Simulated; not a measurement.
# BiCa3, r2SCAN: a self-consistent calculation at fixed positions

Program: an electronic-structure code (development build), plane waves with its own PAW datasets. The cell is a known structure type with other elements put in, at an estimated volume. It was generated, and needn't be a real material.

## Input

Lengths are in Å, energies in eV and positions fractional. Keys for the starting density, mixing and convergence are left out.

```yaml
crystal:
  lattice:
    - [0.0, 3.494911, 3.494911]
    - [3.494911, 0.0, 3.494911]
    - [3.494911, 3.494911, 0.0]
  atoms:
    - { symbol: Bi, position: [0.0, 0.0, 0.0] }
    - { symbol: Ca, position: [0.5, 0.5, 0.5] }
    - { symbol: Ca, position: [0.25, 0.25, 0.25] }
    - { symbol: Ca, position: [0.75, 0.75, 0.75] }
kpoints:
  mp_grid: { grid: [5, 5, 5], shift: [0.0, 0.0, 0.0] }
magnetization:
  spin_polarized: false
scf:
  occupations: { method: fermi_dirac }
  lower_state_search: "off"
hamiltonian:
  pseudopotentials: { kind: paw }
  xc: r2scan
basis:
  ecutwfc: 500
```

## Result

- Free energy: -17874.5108 eV per cell, -4468.6277 eV per atom (its zero depends on the PAW datasets)
- Energy extrapolated to zero smearing: -17874.4572 eV per cell
- Valence electrons: 45
- k-points at the start of the run: 10
- Spin: not polarised

Electrons near each atom are the smooth valence density's integral over a sphere (radii in Å: Bi 1.40, Ca 1.40). The spheres may overlap, only waves up to 11 Å⁻¹ are summed, and the values aren't ionic charges.

| Atom | Electrons |
|---|---|
| Bi 1 | 13.21 |
| Ca 2 | 8.77 |
| Ca 3 | 8.83 |
| Ca 4 | 8.83 |

Long-wave Fourier components of the smooth valence density, as its integral over the cell times exp(-iG·r), in electrons:

| h k l | d, Å | Re | Im |
|---|---|---|---|
| 0 1 0 | 4.036 | 3.41 | 0.00 |
| 1 0 0 | 4.036 | 3.41 | 0.00 |
| 1 1 1 | 4.036 | 3.41 | 0.00 |
| 0 0 1 | 4.036 | 3.41 | 0.00 |
| 0 1 1 | 3.495 | 2.84 | 0.00 |
| 1 0 1 | 3.495 | 2.84 | 0.00 |
| 1 1 0 | 3.495 | 2.84 | 0.00 |
| 1 1 2 | 2.471 | 20.2 | 0.00 |
| 1 2 1 | 2.471 | 20.2 | 0.00 |
| 1 -1 0 | 2.471 | 20.2 | 0.00 |
| 2 1 1 | 2.471 | 20.2 | 0.00 |
| 0 1 -1 | 2.471 | 20.2 | 0.00 |
| 1 0 -1 | 2.471 | 20.2 | 0.00 |
| 0 2 1 | 2.107 | 0.83 | 0.00 |

This state isn't known to be the ground state.
